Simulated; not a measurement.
# SeCs2Cl6, r2SCAN: a self-consistent calculation at fixed positions

Program: an electronic-structure code (development build), plane waves with its own PAW datasets. The cell is disordered. It was generated, and needn't be a real material. It carries a charge of -1 e.

## Input

Lengths are in Å, energies in eV and positions fractional. Keys for the starting density, mixing and convergence are left out.

```yaml
crystal:
  lattice:
    - [7.196487, 0.26311, -0.59411]
    - [-0.463452, 5.646715, -0.120556]
    - [0.738733, -0.047301, 6.233493]
  atoms:
    - { symbol: Se, position: [0.596365, 0.603685, 0.940869] }
    - { symbol: Cs, position: [0.717331, 0.390489, 0.428108] }
    - { symbol: Cs, position: [0.115969, 0.514705, 0.913175] }
    - { symbol: Cl, position: [0.010696, 0.974467, 0.247267] }
    - { symbol: Cl, position: [0.769853, 0.090917, 0.95446] }
    - { symbol: Cl, position: [0.427868, 0.100198, 0.987496] }
    - { symbol: Cl, position: [0.262085, 0.255475, 0.362823] }
    - { symbol: Cl, position: [0.22239, 0.704182, 0.413402] }
    - { symbol: Cl, position: [0.467414, 0.859763, 0.652617] }
kpoints:
  mp_grid: { grid: [3, 3, 3], shift: [0.0, 0.0, 0.5] }
magnetization:
  spin_polarized: false
scf:
  occupations: { method: fermi_dirac }
  lower_state_search: "off"
hamiltonian:
  pseudopotentials: { kind: paw }
  xc: r2scan
total_charge: -1
basis:
  ecutwfc: 500
```

## Result

- Free energy: -23349.5052 eV per cell, -2594.3895 eV per atom (its zero depends on the PAW datasets)
- Energy extrapolated to zero smearing: -23349.3999 eV per cell
- Valence electrons: 77
- k-points at the start of the run: 14
- Spin: not polarised

Electrons near each atom are the smooth valence density's integral over a sphere (radii in Å: Se 1.40, Cs 1.40, Cl 1.28). The spheres may overlap, only waves up to 11 Å⁻¹ are summed, and the values aren't ionic charges.

| Atom | Electrons |
|---|---|
| Se 1 | 14.79 |
| Cs 2 | 6.71 |
| Cs 3 | 6.72 |
| Cl 4 | 6.19 |
| Cl 5 | 6.20 |
| Cl 6 | 6.20 |
| Cl 7 | 6.21 |
| Cl 8 | 6.18 |
| Cl 9 | 6.18 |

Long-wave Fourier components of the smooth valence density, as the integral over the cell of the density times exp(-iG·r), in electrons:

| h k l | d, Å | Re | Im |
|---|---|---|---|
| 1 0 0 | 7.215 | -12.4 | 0.07 |
| 0 0 1 | 6.269 | 12.7 | -0.83 |
| 0 1 0 | 5.658 | -5.33 | 3.71 |
| 1 0 1 | 4.813 | -13.5 | -0.85 |
| 1 0 -1 | 4.655 | -1.28 | 21.7 |
| 1 -1 0 | 4.546 | 3.09 | 1.62 |
| 1 1 0 | 4.364 | 5.04 | -8.25 |
| 0 1 -1 | 4.279 | 4.29 | 6.78 |
| 0 1 1 | 4.125 | -9.71 | -2.54 |
| 1 -1 1 | 3.772 | 2.21 | -1.41 |
| 2 0 0 | 3.607 | -0.79 | -12.0 |
| 1 1 -1 | 3.595 | -7.97 | 3.85 |
| 1 -1 -1 | 3.595 | 15.8 | 8.99 |
| 1 1 1 | 3.568 | 2.98 | -7.28 |

This state isn't known to be the ground state.
